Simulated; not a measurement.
# Ho4P4, PBE: a self-consistent calculation at fixed positions

Program: an electronic-structure code (development build), plane waves with its own PAW datasets. The cell is a known structure type with other elements put in, then strained and with its atoms displaced. It was generated, and needn't be a real material.

## Input

Lengths are in Å, energies in eV and positions fractional. Keys for the starting density, mixing and convergence are left out.

```yaml
crystal:
  lattice:
    - [3.761984, 0.010144, -0.029097]
    - [-1.872207, 3.376492, 0.053534]
    - [-0.09732, 0.150568, 12.932158]
  atoms:
    - { symbol: Ho, position: [0.322857, 0.663631, 0.121865] }
    - { symbol: Ho, position: [0.661899, 0.324488, 0.623936] }
    - { symbol: Ho, position: [0.319868, 0.673153, 0.374791] }
    - { symbol: Ho, position: [0.712503, 0.344706, 0.8615] }
    - { symbol: P, position: [0.029005, 0.993905, 0.988363] }
    - { symbol: P, position: [0.002231, 0.023991, 0.499779] }
    - { symbol: P, position: [0.660678, 0.321785, 0.25638] }
    - { symbol: P, position: [0.318121, 0.655237, 0.752002] }
kpoints:
  mp_grid: { grid: [6, 5, 2], shift: [0.5, 0.0, 0.0] }
magnetization:
  spin_polarized: false
scf:
  occupations: { method: fermi_dirac }
  lower_state_search: "off"
hamiltonian:
  pseudopotentials: { kind: paw }
  xc: pbe
basis:
  ecutwfc: 420
```

## Result

- Free energy: -48299.7273 eV per cell, -6037.4659 eV per atom (its zero depends on the PAW datasets)
- Energy extrapolated to zero smearing: -48298.5006 eV per cell
- Valence electrons: 104
- k-points at the start of the run: 30
- Spin: not polarised

Electrons near each atom are the smooth valence density's integral over a sphere (radii in Å: Ho 1.40, P 1.39). The spheres may overlap, only waves up to 11 Å⁻¹ are summed, and the values aren't ionic charges.

| Atom | Electrons |
|---|---|
| Ho 1 | 19.02 |
| Ho 2 | 19.10 |
| Ho 3 | 19.13 |
| Ho 4 | 19.21 |
| P 5 | 4.62 |
| P 6 | 4.69 |
| P 7 | 4.69 |
| P 8 | 4.81 |

Long-wave Fourier components of the smooth valence density, as its integral over the cell times exp(-iG·r), in electrons:

| h k l | d, Å | Re | Im |
|---|---|---|---|
| 0 0 1 | 12.928 | -1.21 | 1.69 |
| 0 0 2 | 6.464 | -2.24 | 0.84 |
| 0 0 3 | 4.309 | -1.86 | -3.02 |
| 0 1 0 | 3.381 | -26.9 | -0.13 |
| 1 0 0 | 3.295 | -21.1 | -0.30 |
| 0 1 1 | 3.290 | 30.7 | 0.89 |
| 1 -1 0 | 3.279 | -31.7 | 0.51 |
| 0 1 -1 | 3.252 | -32.9 | 2.86 |
| 0 0 4 | 3.232 | -47.5 | -6.17 |
| 1 -1 -1 | 3.198 | -29.5 | 2.78 |
| 1 0 -1 | 3.195 | 36.0 | -1.52 |
| 1 0 1 | 3.191 | -30.1 | 1.00 |
| 1 -1 1 | 3.160 | 28.6 | 0.82 |
| 0 1 2 | 3.025 | 5.21 | 1.58 |

This state isn't known to be the ground state.
